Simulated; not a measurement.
# Ag4I4, PBEsol: a self-consistent calculation at fixed positions

Program: an electronic-structure code (development build), plane waves with its own PAW datasets. The cell is strained, with displaced atoms. It was generated, and needn't be a real material.

## Input

Lengths are in Å, energies in eV and positions fractional. Keys for the starting density, mixing and convergence are left out.

```yaml
crystal:
  lattice:
    - [-3.210358, 0.029091, 3.212523]
    - [3.226049, -6.633194, 3.170033]
    - [3.219218, 6.684544, 3.279564]
  atoms:
    - { symbol: Ag, position: [0.985511, 0.998281, 0.999672] }
    - { symbol: Ag, position: [0.991478, 0.495869, 0.499974] }
    - { symbol: Ag, position: [0.497876, 0.002857, 0.50417] }
    - { symbol: Ag, position: [0.505004, 0.503516, 0.002482] }
    - { symbol: I, position: [0.991571, 0.12431, 0.374034] }
    - { symbol: I, position: [0.000795, 0.629229, 0.875044] }
    - { symbol: I, position: [0.503863, 0.128083, 0.876966] }
    - { symbol: I, position: [0.50572, 0.621326, 0.379204] }
kpoints:
  mp_grid: { grid: [4, 3, 3], shift: [0.5, 0.0, 0.5] }
magnetization:
  spin_polarized: false
scf:
  occupations: { method: methfessel_paxton, width: 0.0829 }
  lower_state_search: "off"
hamiltonian:
  pseudopotentials: { kind: paw }
  xc: pbesol
basis:
  ecutwfc: 420
```

## Result

- Free energy: -59819.6442 eV per cell, -7477.4555 eV per atom (its zero depends on the PAW datasets)
- Energy extrapolated to zero smearing: -59819.6442 eV per cell
- Valence electrons: 144
- k-points at the start of the run: 18
- Spin: not polarised

Electrons near each atom are the smooth valence density's integral over a sphere (radii in Å: Ag 1.40, I 1.40). The spheres may overlap, only waves up to 11 Å⁻¹ are summed, and the values aren't ionic charges.

| Atom | Electrons |
|---|---|
| Ag 1 | 18.01 |
| Ag 2 | 18.01 |
| Ag 3 | 17.98 |
| Ag 4 | 17.99 |
| I 5 | 15.12 |
| I 6 | 15.12 |
| I 7 | 15.11 |
| I 8 | 15.11 |

Long-wave Fourier components of the smooth valence density, as its integral over the cell times exp(-iG·r), in electrons:

| h k l | d, Å | Re | Im |
|---|---|---|---|
| 0 0 1 | 7.562 | -0.08 | 0.31 |
| 0 1 0 | 7.485 | -0.12 | -0.32 |
| 0 1 -1 | 6.658 | 1.06 | 0.57 |
| 0 1 1 | 4.559 | 0.02 | 1.65 |
| 1 0 0 | 4.541 | -0.09 | 3.99 |
| 0 1 -2 | 4.008 | -0.49 | 0.53 |
| 0 2 -1 | 3.974 | -1.34 | 0.58 |
| 1 0 1 | 3.906 | 0.75 | 0.31 |
| 1 -1 0 | 3.894 | 0.18 | -0.08 |
| 1 0 -1 | 3.880 | -0.46 | 0.90 |
| 1 1 0 | 3.871 | 0.97 | 0.64 |
| 0 0 2 | 3.781 | 58.8 | 46.7 |
| 1 -1 1 | 3.774 | 57.6 | -46.4 |
| 0 2 0 | 3.742 | 57.2 | -47.6 |

This state isn't known to be the ground state.
